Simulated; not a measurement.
# Au2YbSi2, LDA: a self-consistent calculation at fixed positions

Program: an electronic-structure code (development build), plane waves with its own PAW datasets. The cell is disordered. It was generated, and needn't be a real material.

## Input

Lengths are in Å, energies in eV and positions fractional. Keys for the starting density, mixing and convergence are left out.

```yaml
crystal:
  lattice:
    - [4.513882, 0.028636, -1.595367]
    - [-0.817844, 4.267438, 1.33187]
    - [-0.178887, 0.612516, 5.113583]
  atoms:
    - { symbol: Au, position: [0.397115, 0.028141, 0.629887] }
    - { symbol: Au, position: [0.589332, 0.389964, 0.081077] }
    - { symbol: Yb, position: [0.989685, 0.009318, 0.058529] }
    - { symbol: Si, position: [0.829704, 0.760638, 0.594208] }
    - { symbol: Si, position: [0.047846, 0.412581, 0.506051] }
kpoints:
  mp_grid: { grid: [4, 5, 4], shift: [0.0, 0.5, 0.5] }
magnetization:
  spin_polarized: false
scf:
  occupations: { method: fermi_dirac }
  lower_state_search: "off"
hamiltonian:
  pseudopotentials: { kind: paw }
  xc: lda
basis:
  ecutwfc: 420
```

## Result

- Free energy: -40508.3617 eV per cell, -8101.6723 eV per atom (its zero depends on the PAW datasets)
- Energy extrapolated to zero smearing: -40508.2907 eV per cell
- Valence electrons: 70
- k-points at the start of the run: 40
- Spin: not polarised

Electrons near each atom are the smooth valence density's integral over a sphere (radii in Å: Au 1.40, Yb 1.40, Si 1.40). The spheres may overlap, only waves up to 11 Å⁻¹ are summed, and the values aren't ionic charges.

| Atom | Electrons |
|---|---|
| Au 1 | 17.96 |
| Au 2 | 17.92 |
| Yb 3 | 22.28 |
| Si 4 | 3.29 |
| Si 5 | 3.53 |

Long-wave Fourier components of the smooth valence density, as its integral over the cell times exp(-iG·r), in electrons:

| h k l | d, Å | Re | Im |
|---|---|---|---|
| 0 0 1 | 4.501 | 17.2 | -2.15 |
| 1 0 0 | 4.422 | -1.84 | 1.54 |
| 0 1 0 | 4.111 | 20.6 | -12.0 |
| 0 1 1 | 3.757 | -3.79 | 0.93 |
| 1 0 -1 | 3.744 | 2.89 | 20.8 |
| 1 -1 -1 | 3.578 | 24.4 | 11.4 |
| 1 -1 0 | 3.233 | 12.7 | -18.4 |
| 1 1 0 | 2.828 | 15.3 | -3.19 |
| 1 0 1 | 2.777 | 18.9 | 3.04 |
| 0 1 -1 | 2.615 | 3.19 | -11.3 |
| 1 -1 -2 | 2.505 | 26.4 | 3.20 |
| 1 1 1 | 2.456 | 31.8 | -12.1 |
| 0 1 2 | 2.349 | -0.95 | -15.7 |
| 1 1 -1 | 2.338 | 23.0 | 18.9 |

This state isn't known to be the ground state.
